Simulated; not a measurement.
# Ca6Pr2, r2SCAN: a self-consistent calculation at fixed positions

Program: an electronic-structure code (development build), plane waves with its own PAW datasets. The cell is disordered. It was generated, and needn't be a real material.

## Input

Lengths are in Å, energies in eV and positions fractional. Keys for the starting density, mixing and convergence are left out.

```yaml
crystal:
  lattice:
    - [5.286334, 0.861665, -0.355211]
    - [1.283802, 6.832729, 0.071264]
    - [0.528354, 0.092541, 6.285557]
  atoms:
    - { symbol: Ca, position: [0.666747, 0.194503, 0.730036] }
    - { symbol: Ca, position: [0.239532, 0.485816, 0.460876] }
    - { symbol: Ca, position: [0.201305, 0.372487, 0.017485] }
    - { symbol: Ca, position: [0.850648, 0.728299, 0.773116] }
    - { symbol: Ca, position: [0.601862, 0.558557, 0.120692] }
    - { symbol: Ca, position: [0.917998, 0.156999, 0.299027] }
    - { symbol: Pr, position: [0.250743, 0.945459, 0.864768] }
    - { symbol: Pr, position: [0.508642, 0.941194, 0.38731] }
kpoints:
  mp_grid: { grid: [4, 3, 3], shift: [0.5, 0.0, 0.5] }
magnetization:
  spin_polarized: false
scf:
  occupations: { method: fermi_dirac }
  lower_state_search: standard
hamiltonian:
  pseudopotentials: { kind: paw }
  xc: r2scan
basis:
  ecutwfc: 500
```

## Result

- Free energy: -24816.5200 eV per cell, -3102.0650 eV per atom (its zero depends on the PAW datasets)
- Energy extrapolated to zero smearing: -24816.1297 eV per cell
- Valence electrons: 86
- k-points at the start of the run: 18
- Spin: not polarised

Electrons near each atom are the smooth valence density's integral over a sphere (radii in Å: Ca 1.40, Pr 1.40). The spheres may overlap, only waves up to 11 Å⁻¹ are summed, and the values aren't ionic charges.

| Atom | Electrons |
|---|---|
| Ca 1 | 8.67 |
| Ca 2 | 8.55 |
| Ca 3 | 8.73 |
| Ca 4 | 8.71 |
| Ca 5 | 8.72 |
| Ca 6 | 8.67 |
| Pr 7 | 10.62 |
| Pr 8 | 10.60 |

Long-wave Fourier components of the smooth valence density, as its integral over the cell times exp(-iG·r), in electrons:

| h k l | d, Å | Re | Im |
|---|---|---|---|
| 0 1 0 | 6.537 | 4.02 | -3.16 |
| 0 0 1 | 6.303 | 2.92 | 0.98 |
| 1 0 0 | 5.050 | -5.31 | -2.50 |
| 1 1 0 | 4.873 | -4.60 | -0.90 |
| 0 1 1 | 4.621 | -10.8 | 6.31 |
| 0 1 -1 | 4.458 | -0.08 | -4.86 |
| 1 0 1 | 3.952 | 1.02 | 0.02 |
| 1 0 -1 | 3.930 | 4.27 | -6.52 |
| 1 1 1 | 3.917 | -7.77 | -12.1 |
| 1 1 -1 | 3.797 | 10.6 | -7.32 |
| 1 -1 0 | 3.469 | -0.55 | 7.25 |
| 1 2 0 | 3.300 | 9.03 | -20.2 |
| 0 2 0 | 3.268 | 6.72 | 0.20 |
| 0 0 2 | 3.152 | -4.77 | 10.8 |

This state isn't known to be the ground state.
